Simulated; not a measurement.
# Rb3Br12Zn4, a composed functional: a self-consistent calculation at fixed positions

Program: an electronic-structure code (development build), plane waves with its own PAW datasets. The cell is a crystal's, with a point defect. It was generated, and needn't be a real material.

## Input

Lengths are in Å, energies in eV and positions fractional. Keys for the starting density, mixing and convergence are left out.

```yaml
crystal:
  lattice:
    - [7.761701, 0.207567, -0.003551]
    - [-3.704131, 6.626911, 6.660154]
    - [3.698054, -6.498703, 6.526835]
  atoms:
    - { symbol: Rb, position: [0.670713, 0.296152, 0.983567] }
    - { symbol: Rb, position: [0.343794, 0.69246, 0.03349] }
    - { symbol: Rb, position: [0.336615, 0.205046, 0.542727] }
    - { symbol: Br, position: [0.15849, 0.0236, 0.204662] }
    - { symbol: Br, position: [0.129206, 0.539611, 0.734553] }
    - { symbol: Br, position: [0.386299, 0.469766, 0.280202] }
    - { symbol: Br, position: [0.325489, 0.952056, 0.816478] }
    - { symbol: Br, position: [0.15064, 0.785049, 0.463965] }
    - { symbol: Br, position: [0.178043, 0.276528, 0.951655] }
    - { symbol: Br, position: [0.841736, 0.457303, 0.30252] }
    - { symbol: Br, position: [0.83623, 0.959977, 0.799102] }
    - { symbol: Br, position: [0.649294, 0.03936, 0.191175] }
    - { symbol: Br, position: [0.64428, 0.527002, 0.709001] }
    - { symbol: Br, position: [0.817038, 0.699539, 0.036503] }
    - { symbol: Br, position: [0.806756, 0.211351, 0.578619] }
    - { symbol: Zn, position: [0.946144, 0.990519, 0.014591] }
    - { symbol: Zn, position: [0.983478, 0.500342, 0.48664] }
    - { symbol: Zn, position: [0.99798, 0.250797, 0.274815] }
    - { symbol: Zn, position: [0.001183, 0.750965, 0.766954] }
kpoints:
  mp_grid: { grid: [3, 2, 2], shift: [0.5, 0.0, 0.5] }
magnetization:
  spin_polarized: false
scf:
  occupations: { method: fermi_dirac, width: 0.0605 }
  lower_state_search: "off"
hamiltonian:
  pseudopotentials: { kind: paw }
  xc: { exchange: { b88: 0.19, pbe: 0.81 }, correlation: pbe }
basis:
  ecutwfc: 420
```

## Result

- Free energy: -56535.2330 eV per cell, -2975.5386 eV per atom (its zero depends on the PAW datasets)
- Energy extrapolated to zero smearing: -56535.1488 eV per cell
- Valence electrons: 159
- k-points at the start of the run: 6
- Spin: not polarised

Electrons near each atom are the smooth valence density's integral over a sphere (radii in Å: Rb 1.40, Br 1.40, Zn 1.40). The spheres may overlap, only waves up to 11 Å⁻¹ are summed, and the values aren't ionic charges.

| Atom | Electrons |
|---|---|
| Rb 1 | 7.44 |
| Rb 2 | 7.42 |
| Rb 3 | 7.42 |
| Br 4 | 5.95 |
| Br 5 | 6.02 |
| Br 6 | 5.99 |
| Br 7 | 5.99 |
| Br 8 | 5.98 |
| Br 9 | 5.99 |
| Br 10 | 6.08 |
| Br 11 | 6.05 |
| Br 12 | 6.06 |
| Br 13 | 5.98 |
| Br 14 | 6.05 |
| Br 15 | 5.97 |
| Zn 16 | 10.93 |
| Zn 17 | 10.90 |
| Zn 18 | 10.68 |
| Zn 19 | 10.88 |

Long-wave Fourier components of the smooth valence density, as its integral over the cell times exp(-iG·r), in electrons:

| h k l | d, Å | Re | Im |
|---|---|---|---|
| 0 1 0 | 9.462 | -3.14 | -6.57 |
| 0 0 1 | 9.280 | 11.1 | 1.56 |
| 1 0 0 | 6.862 | 41.2 | 0.75 |
| 1 -1 0 | 6.688 | -4.99 | -6.82 |
| 1 0 1 | 6.678 | -5.62 | 7.56 |
| 0 1 -1 | 6.659 | 43.1 | 9.08 |
| 0 1 1 | 6.593 | 1.94 | 10.6 |
| 1 -1 1 | 6.549 | 42.4 | 8.72 |
| 1 1 0 | 4.853 | 7.81 | 4.04 |
| 1 0 -1 | 4.807 | -4.51 | 5.66 |
| 1 1 1 | 4.775 | -1.48 | 2.44 |
| 1 -1 -1 | 4.734 | 2.49 | 7.72 |
| 0 2 0 | 4.731 | 2.58 | -2.35 |
| 1 -2 0 | 4.672 | 0.50 | 5.28 |

This state isn't known to be the ground state.
